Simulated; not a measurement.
# Si2C6Na4, a composed functional: a self-consistent calculation at fixed positions

Program: an electronic-structure code (development build), plane waves with its own PAW datasets. The cell is a known structure type with other elements put in, at an estimated volume. It was generated, and needn't be a real material.

## Input

Lengths are in Å, energies in eV and positions fractional. Keys for the starting density, mixing and convergence are left out.

```yaml
crystal:
  lattice:
    - [0.0, 6.009518, 0.0]
    - [5.205919, -3.004759, 0.0]
    - [0.0, 0.0, -4.801625]
  atoms:
    - { symbol: Si, position: [0.166, 0.0, 0.437] }
    - { symbol: Si, position: [0.834, 0.0, 0.937] }
    - { symbol: C, position: [0.416, 0.26, 0.5] }
    - { symbol: C, position: [0.584, 0.74, 0.0] }
    - { symbol: C, position: [0.156, 0.74, 0.5] }
    - { symbol: C, position: [0.844, 0.26, 0.0] }
    - { symbol: Na, position: [0.505, 0.332, 0.0] }
    - { symbol: Na, position: [0.495, 0.668, 0.5] }
    - { symbol: Na, position: [0.173, 0.668, 0.0] }
    - { symbol: Na, position: [0.827, 0.332, 0.5] }
    - { symbol: C, position: [0.077, 0.0, 0.105] }
    - { symbol: C, position: [0.923, 0.0, 0.605] }
kpoints:
  mp_grid: { grid: [4, 4, 4], shift: [0.0, 0.0, 0.5] }
magnetization:
  spin_polarized: false
scf:
  occupations: { method: gaussian, width: 0.0142 }
  lower_state_search: "off"
hamiltonian:
  pseudopotentials: { kind: paw }
  xc:
    exchange: { pbe: { weight: 1.0, kappa: 1.036, mu: 0.1986 } }
    correlation: pbe
basis:
  ecutwfc: 420
```

## Result

- Free energy: -8682.7244 eV per cell, -723.5604 eV per atom (its zero depends on the PAW datasets)
- Energy extrapolated to zero smearing: -8682.7240 eV per cell
- Valence electrons: 68
- k-points at the start of the run: 14
- Spin: not polarised

Electrons near each atom are the smooth valence density's integral over a sphere (radii in Å: Si 1.40, C 1.06, Na 1.40). The spheres may overlap, only waves up to 11 Å⁻¹ are summed, and the values aren't ionic charges.

| Atom | Electrons |
|---|---|
| Si 1 | 6.71 |
| Si 2 | 6.71 |
| C 3 | 3.80 |
| C 4 | 3.80 |
| C 5 | 3.80 |
| C 6 | 3.80 |
| Na 7 | 8.65 |
| Na 8 | 8.65 |
| Na 9 | 8.65 |
| Na 10 | 8.65 |
| C 11 | 3.98 |
| C 12 | 3.98 |

Long-wave Fourier components of the smooth valence density, as its integral over the cell times exp(-iG·r), in electrons:

| h k l | d, Å | Re | Im |
|---|---|---|---|
| 0 1 0 | 5.206 | -4.52 | 0.00 |
| 1 0 0 | 5.205 | -1.91 | 0.00 |
| 1 -1 0 | 5.205 | -1.91 | 0.00 |
| 1 0 1 | 3.529 | -2.65 | -4.10 |
| 1 0 -1 | 3.529 | 2.65 | -4.10 |
| 1 -1 1 | 3.529 | -2.65 | -4.10 |
| 1 -1 -1 | 3.529 | 2.65 | -4.10 |
| 1 1 0 | 3.005 | 21.4 | 0.00 |
| 1 -2 0 | 3.005 | 21.4 | 0.00 |
| 2 -1 0 | 3.005 | -18.7 | 0.00 |
| 0 2 0 | 2.603 | -15.2 | 0.00 |
| 2 0 0 | 2.602 | 7.41 | 0.00 |
| 2 -2 0 | 2.602 | 7.41 | 0.00 |
| 1 1 1 | 2.547 | -1.58 | 14.9 |

This state isn't known to be the ground state.
